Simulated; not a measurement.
# Sc2Zn2Si2, a composed functional: a self-consistent calculation at fixed positions

Program: an electronic-structure code (development build), plane waves with its own PAW datasets. The cell is a known structure type with other elements put in, at an estimated volume, with no exact symmetry. It was generated, and needn't be a real material.

## Input

Lengths are in Å, energies in eV and positions fractional. Keys for the starting density, mixing and convergence are left out.

```yaml
crystal:
  lattice:
    - [2.25001385, 3.80873651, 0.04132927]
    - [-2.21024909, 3.78577918, 0.06070985]
    - [-0.03116598, 0.09473602, 7.08307803]
  atoms:
    - { symbol: Sc, position: [0.027576, 0.029084, 0.227738] }
    - { symbol: Sc, position: [0.970517, 0.024203, 0.785547] }
    - { symbol: Zn, position: [0.292758, 0.347747, 0.056238] }
    - { symbol: Zn, position: [0.635841, 0.61919, 0.588089] }
    - { symbol: Si, position: [0.264257, 0.398333, 0.520536] }
    - { symbol: Si, position: [0.686364, 0.62578, 0.98107] }
kpoints:
  mp_grid: { grid: [5, 5, 3], shift: [0.5, 0.0, 0.0] }
magnetization:
  spin_polarized: false
scf:
  occupations: { method: fermi_dirac }
  lower_state_search: "off"
hamiltonian:
  pseudopotentials: { kind: paw }
  xc: { exchange: { pbe: 0.62, b88: 0.38 }, correlation: pbe }
basis:
  ecutwfc: 420
```

## Result

- Free energy: -12195.5032 eV per cell, -2032.5839 eV per atom (its zero depends on the PAW datasets)
- Energy extrapolated to zero smearing: -12195.4430 eV per cell
- Valence electrons: 54
- k-points at the start of the run: 38
- Spin: not polarised

Electrons near each atom are the smooth valence density's integral over a sphere (radii in Å: Sc 1.40, Zn 1.40, Si 1.40). The spheres may overlap, only waves up to 11 Å⁻¹ are summed, and the values aren't ionic charges.

| Atom | Electrons |
|---|---|
| Sc 1 | 9.45 |
| Sc 2 | 9.53 |
| Zn 3 | 11.42 |
| Zn 4 | 11.40 |
| Si 5 | 3.16 |
| Si 6 | 3.32 |

Long-wave Fourier components of the smooth valence density, as its integral over the cell times exp(-iG·r), in electrons:

| h k l | d, Å | Re | Im |
|---|---|---|---|
| 0 0 1 | 7.081 | 4.51 | 2.64 |
| 1 0 0 | 3.863 | 5.28 | -2.07 |
| 0 1 0 | 3.828 | -0.37 | -3.64 |
| 1 1 0 | 3.796 | 6.55 | -4.69 |
| 0 0 2 | 3.541 | 0.91 | -13.1 |
| 1 0 1 | 3.400 | -4.13 | -13.4 |
| 0 1 1 | 3.398 | -2.59 | -12.6 |
| 1 1 1 | 3.384 | 2.06 | 13.2 |
| 1 0 -1 | 3.383 | 13.9 | -8.50 |
| 0 1 -1 | 3.338 | 9.27 | -8.63 |
| 1 1 -1 | 3.309 | -6.88 | 9.15 |
| 0 1 2 | 2.627 | -16.6 | 8.22 |
| 1 1 2 | 2.625 | -17.8 | 7.09 |
| 1 0 2 | 2.618 | -14.9 | 3.58 |

This state isn't known to be the ground state.
